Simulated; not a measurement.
# Cd4Tl4Sb4Co, PBE: a self-consistent calculation at fixed positions

Program: an electronic-structure code (development build), plane waves with its own PAW datasets. The cell is a crystal's, with a point defect. It was generated, and needn't be a real material.

## Input

Lengths are in Å, energies in eV and positions fractional. Keys for the starting density, mixing and convergence are left out.

```yaml
crystal:
  lattice:
    - [8.072517, 0.001885, -0.021708]
    - [0.001126, 4.797742, -0.003883]
    - [-0.022603, -0.006768, 8.308527]
  atoms:
    - { symbol: Cd, position: [0.840316, 0.728579, 0.41827] }
    - { symbol: Cd, position: [0.669863, 0.252096, 0.90202] }
    - { symbol: Cd, position: [0.345262, 0.724187, 0.089485] }
    - { symbol: Cd, position: [0.156481, 0.249562, 0.577469] }
    - { symbol: Tl, position: [0.497724, 0.744406, 0.672873] }
    - { symbol: Tl, position: [0.002748, 0.238586, 0.175892] }
    - { symbol: Tl, position: [0.991216, 0.749716, 0.817699] }
    - { symbol: Tl, position: [0.504137, 0.254024, 0.323148] }
    - { symbol: Sb, position: [0.685461, 0.733695, 0.093128] }
    - { symbol: Sb, position: [0.800568, 0.218086, 0.59185] }
    - { symbol: Sb, position: [0.205907, 0.746409, 0.390617] }
    - { symbol: Sb, position: [0.306306, 0.236381, 0.899222] }
    - { symbol: Co, position: [0.965648, 0.807179, 0.103199] }
kpoints:
  mp_grid: { grid: [3, 4, 2], shift: [0.5, 0.0, 0.5] }
magnetization:
  spin_polarized: false
scf:
  occupations: { method: fermi_dirac, width: 0.0388 }
  lower_state_search: "off"
hamiltonian:
  pseudopotentials: { kind: paw }
  xc: pbe
basis:
  ecutwfc: 420
```

## Result

- Free energy: -109855.7889 eV per cell, -8450.4453 eV per atom (its zero depends on the PAW datasets)
- Energy extrapolated to zero smearing: -109855.7739 eV per cell
- Valence electrons: 209
- k-points at the start of the run: 12
- Spin: not polarised

Electrons near each atom are the smooth valence density's integral over a sphere (radii in Å: Cd 1.40, Tl 1.40, Sb 1.40, Co 1.39). The spheres may overlap, only waves up to 11 Å⁻¹ are summed, and the values aren't ionic charges.

| Atom | Electrons |
|---|---|
| Cd 1 | 18.79 |
| Cd 2 | 18.79 |
| Cd 3 | 18.84 |
| Cd 4 | 18.76 |
| Tl 5 | 11.22 |
| Tl 6 | 11.50 |
| Tl 7 | 11.33 |
| Tl 8 | 11.23 |
| Sb 9 | 13.30 |
| Sb 10 | 13.18 |
| Sb 11 | 13.14 |
| Sb 12 | 13.12 |
| Co 13 | 17.22 |

Long-wave Fourier components of the smooth valence density, as its integral over the cell times exp(-iG·r), in electrons:

| h k l | d, Å | Re | Im |
|---|---|---|---|
| 0 0 1 | 8.308 | 11.1 | -10.0 |
| 1 0 0 | 8.072 | 14.6 | 4.77 |
| 1 0 -1 | 5.805 | -13.4 | 11.0 |
| 1 0 1 | 5.774 | -16.7 | -5.97 |
| 0 1 0 | 4.798 | 2.15 | 13.9 |
| 0 1 -1 | 4.158 | -31.9 | 10.6 |
| 0 0 2 | 4.154 | 25.6 | -12.4 |
| 0 1 1 | 4.152 | 36.4 | 12.8 |
| 1 1 0 | 4.125 | 4.97 | 12.4 |
| 1 -1 0 | 4.123 | 9.64 | -9.21 |
| 2 0 0 | 4.036 | -12.2 | 7.54 |
| 1 0 -2 | 3.702 | 11.2 | 14.2 |
| 1 1 -1 | 3.701 | 9.19 | 12.2 |
| 1 -1 -1 | 3.696 | 2.06 | -3.90 |

This state isn't known to be the ground state.
